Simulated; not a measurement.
# C4N8Hg4O, PBE: a self-consistent calculation at fixed positions

Program: an electronic-structure code (development build), plane waves with its own PAW datasets. The cell is a crystal's, with a point defect. It was generated, and needn't be a real material.

## Input

Lengths are in Å, energies in eV and positions fractional. Keys for the starting density, mixing and convergence are left out.

```yaml
crystal:
  lattice:
    - [7.192791, -0.193668, 0.089348]
    - [-0.197274, 7.296894, -0.134801]
    - [-2.230343, -0.036696, 5.181066]
  atoms:
    - { symbol: C, position: [0.228197, 0.127563, 0.419702] }
    - { symbol: C, position: [0.275338, 0.626271, 0.586265] }
    - { symbol: C, position: [0.78437, 0.884298, 0.566233] }
    - { symbol: C, position: [0.728837, 0.383642, 0.425737] }
    - { symbol: "N", position: [0.239525, 0.125724, 0.204806] }
    - { symbol: "N", position: [0.289339, 0.615301, 0.820757] }
    - { symbol: "N", position: [0.783991, 0.873552, 0.805561] }
    - { symbol: "N", position: [0.716371, 0.362992, 0.181322] }
    - { symbol: "N", position: [0.286116, 0.125124, 0.646104] }
    - { symbol: "N", position: [0.206057, 0.624684, 0.346022] }
    - { symbol: "N", position: [0.707644, 0.890201, 0.34787] }
    - { symbol: "N", position: [0.817017, 0.376334, 0.664552] }
    - { symbol: Hg, position: [0.757648, 0.134038, 0.980654] }
    - { symbol: Hg, position: [0.7427, 0.631218, 0.022415] }
    - { symbol: Hg, position: [0.223987, 0.878367, 0.986063] }
    - { symbol: Hg, position: [0.251612, 0.372906, 0.98725] }
    - { symbol: O, position: [0.951427, 0.655184, 0.547907] }
kpoints:
  mp_grid: { grid: [3, 3, 4], shift: [0.0, 0.5, 0.0] }
magnetization:
  spin_polarized: false
scf:
  occupations: { method: fermi_dirac }
  lower_state_search: "off"
hamiltonian:
  pseudopotentials: { kind: paw }
  xc: pbe
basis:
  ecutwfc: 420
```

## Result

- Free energy: -59880.3280 eV per cell, -3522.3722 eV per atom (its zero depends on the PAW datasets)
- Energy extrapolated to zero smearing: -59880.1853 eV per cell
- Valence electrons: 142
- k-points at the start of the run: 19
- Spin: not polarised

Electrons near each atom are the smooth valence density's integral over a sphere (radii in Å: C 1.06, N 1.02, Hg 1.40, O 0.95). The spheres may overlap, only waves up to 11 Å⁻¹ are summed, and the values aren't ionic charges.

| Atom | Electrons |
|---|---|
| C 1 | 5.34 |
| C 2 | 4.94 |
| C 3 | 5.16 |
| C 4 | 4.75 |
| N 5 | 5.28 |
| N 6 | 5.19 |
| N 7 | 5.05 |
| N 8 | 5.09 |
| N 9 | 5.28 |
| N 10 | 5.08 |
| N 11 | 5.35 |
| N 12 | 5.07 |
| Hg 13 | 18.53 |
| Hg 14 | 18.43 |
| Hg 15 | 18.44 |
| Hg 16 | 18.52 |
| O 17 | 5.30 |

Long-wave Fourier components of the smooth valence density, as its integral over the cell times exp(-iG·r), in electrons:

| h k l | d, Å | Re | Im |
|---|---|---|---|
| 0 1 0 | 7.285 | -2.69 | 3.32 |
| 1 0 0 | 6.632 | 8.45 | 1.55 |
| 0 0 1 | 5.206 | 46.5 | 3.99 |
| 1 0 -1 | 5.175 | -5.66 | -4.16 |
| 1 -1 0 | 5.068 | 1.93 | -5.94 |
| 1 1 0 | 4.755 | -1.66 | 4.40 |
| 0 1 -1 | 4.310 | 5.20 | -5.55 |
| 1 -1 -1 | 4.247 | 12.0 | 6.10 |
| 1 1 -1 | 4.192 | 16.5 | -4.64 |
| 0 1 1 | 4.165 | -1.59 | -3.52 |
| 0 2 0 | 3.643 | -3.24 | -4.58 |
| 1 0 1 | 3.494 | -1.22 | 1.86 |
| 2 0 -1 | 3.466 | -33.7 | -7.06 |
| 2 0 0 | 3.316 | -83.3 | 0.97 |

This state isn't known to be the ground state.
